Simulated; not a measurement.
# YBr6LiCs2, a composed functional: a self-consistent calculation at fixed positions

Program: an electronic-structure code (development build), plane waves with its own PAW datasets. The cell is a known structure type with other elements put in, at an estimated volume. It was generated, and needn't be a real material.

## Input

Lengths are in Å, energies in eV and positions fractional. Keys for the starting density, mixing and convergence are left out.

```yaml
crystal:
  lattice:
    - [0.0, 5.361314, 5.361314]
    - [5.361314, 0.0, 5.361314]
    - [5.361314, 5.361314, 0.0]
  atoms:
    - { symbol: "Y", position: [0.0, 0.0, 0.0] }
    - { symbol: Br, position: [0.74954, 0.25046, 0.25046] }
    - { symbol: Br, position: [0.25046, 0.74954, 0.25046] }
    - { symbol: Br, position: [0.25046, 0.74954, 0.74954] }
    - { symbol: Br, position: [0.74954, 0.25046, 0.74954] }
    - { symbol: Br, position: [0.25046, 0.25046, 0.74954] }
    - { symbol: Br, position: [0.74954, 0.74954, 0.25046] }
    - { symbol: Li, position: [0.5, 0.5, 0.5] }
    - { symbol: Cs, position: [0.25, 0.25, 0.25] }
    - { symbol: Cs, position: [0.75, 0.75, 0.75] }
kpoints:
  mp_grid: { grid: [2, 2, 2], shift: [0, 0, 0] }
magnetization:
  spin_polarized: false
scf:
  occupations: { method: fermi_dirac, width: 0.0937 }
hamiltonian:
  pseudopotentials: { kind: paw }
  xc:
    exchange: pbe
    correlation: pbe
    exx: [{ coeff: 0.298, omega: 1.067 }, { coeff: 0.078 }]
basis:
  ecutwfc: 420
```

## Result

The hybrid ran on the mesh above. Its free energy and density were then corrected to a 3×3×3 mesh, by adding the change that a PBE run showed between the two meshes.

- Free energy: -32135.1576 eV per cell, -3213.5158 eV per atom (its zero depends on the PAW datasets)
- Valence electrons: 74
- k-points at the start of the run: 3
- Spin: not polarised

Electrons near each atom are the smooth valence density's integral over a sphere (radii in Å: Y 1.40, Br 1.40, Li 1.40, Cs 1.40). The spheres may overlap, only waves up to 11 Å⁻¹ are summed, and the values aren't ionic charges.

| Atom | Electrons |
|---|---|
| Y 1 | 8.94 |
| Br 2 | 6.18 |
| Br 3 | 6.18 |
| Br 4 | 6.18 |
| Br 5 | 6.18 |
| Br 6 | 6.18 |
| Br 7 | 6.18 |
| Li 8 | 2.60 |
| Cs 9 | 6.69 |
| Cs 10 | 6.69 |

Long-wave Fourier components of the smooth valence density, as the integral over the cell of the density times exp(-iG·r), in electrons:

| h k l | d, Å | Re | Im |
|---|---|---|---|
| 0 0 1 | 6.191 | 6.20 | 0.00 |
| 0 1 0 | 6.191 | 6.20 | 0.00 |
| 1 0 0 | 6.191 | 6.20 | 0.00 |
| 1 1 1 | 6.191 | 6.20 | 0.00 |
| 0 1 1 | 5.361 | 9.10 | 0.00 |
| 1 0 1 | 5.361 | 9.10 | 0.00 |
| 1 1 0 | 5.361 | 9.10 | 0.00 |
| 0 1 -1 | 3.791 | 9.04 | 0.00 |
| 1 0 -1 | 3.791 | 9.04 | 0.00 |
| 1 1 2 | 3.791 | 9.04 | 0.00 |
| 1 2 1 | 3.791 | 9.04 | 0.00 |
| 1 -1 0 | 3.791 | 9.04 | 0.00 |
| 2 1 1 | 3.791 | 9.04 | 0.00 |
| 0 1 2 | 3.233 | 3.78 | 0.00 |

This state isn't known to be the ground state.
